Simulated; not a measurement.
# B6Th, PBEsol: a self-consistent calculation at fixed positions

Program: an electronic-structure code (development build), plane waves with its own PAW datasets. The cell is strained, with displaced atoms. It was generated, and needn't be a real material.

## Input

Lengths are in Å, energies in eV and positions fractional. Keys for the starting density, mixing and convergence are left out.

```yaml
crystal:
  lattice:
    - [4.066336, -0.028622, -0.003785]
    - [-0.028622, 4.184207, 0.013772]
    - [-0.003785, 0.013772, 4.087124]
  atoms:
    - { symbol: B, position: [0.210013, 0.499398, 0.471391] }
    - { symbol: B, position: [0.50035, 0.211203, 0.520929] }
    - { symbol: B, position: [0.77047, 0.490378, 0.470446] }
    - { symbol: B, position: [0.461114, 0.810443, 0.543522] }
    - { symbol: B, position: [0.462553, 0.477177, 0.193186] }
    - { symbol: B, position: [0.483707, 0.526763, 0.707402] }
    - { symbol: Th, position: [0.002439, 0.986418, 0.031083] }
kpoints:
  mp_grid: { grid: [5, 4, 5], shift: [0.0, 0.5, 0.5] }
magnetization:
  spin_polarized: false
scf:
  occupations: { method: fermi_dirac }
  lower_state_search: "off"
hamiltonian:
  pseudopotentials: { kind: paw }
  xc: pbesol
basis:
  ecutwfc: 420
```

## Result

- Free energy: -13970.7823 eV per cell, -1995.8260 eV per atom (its zero depends on the PAW datasets)
- Energy extrapolated to zero smearing: -13970.7435 eV per cell
- Valence electrons: 30
- k-points at the start of the run: 50
- Spin: not polarised

Electrons near each atom are the smooth valence density's integral over a sphere (radii in Å: B 1.15, Th 1.40). The spheres may overlap, only waves up to 11 Å⁻¹ are summed, and the values aren't ionic charges.

| Atom | Electrons |
|---|---|
| B 1 | 4.13 |
| B 2 | 3.95 |
| B 3 | 3.84 |
| B 4 | 3.89 |
| B 5 | 3.56 |
| B 6 | 4.59 |
| Th 7 | 8.55 |

Long-wave Fourier components of the smooth valence density, as its integral over the cell times exp(-iG·r), in electrons:

| h k l | d, Å | Re | Im |
|---|---|---|---|
| 0 1 0 | 4.184 | -0.56 | 0.40 |
| 0 0 1 | 4.087 | -1.63 | -1.08 |
| 1 0 0 | 4.066 | -0.97 | -1.25 |
| 1 -1 0 | 2.936 | 4.63 | -0.08 |
| 0 1 1 | 2.933 | 4.84 | 0.26 |
| 0 1 -1 | 2.914 | 5.91 | 0.47 |
| 1 1 0 | 2.896 | 5.27 | 0.60 |
| 1 0 -1 | 2.885 | 5.52 | 1.68 |
| 1 0 1 | 2.880 | 5.36 | -1.35 |
| 1 -1 -1 | 2.391 | 3.64 | 0.33 |
| 1 -1 1 | 2.378 | 2.88 | -0.52 |
| 1 1 1 | 2.367 | 3.18 | 0.03 |
| 1 1 -1 | 2.359 | 1.96 | 0.49 |
| 0 2 0 | 2.092 | 2.90 | 0.39 |

This state isn't known to be the ground state.
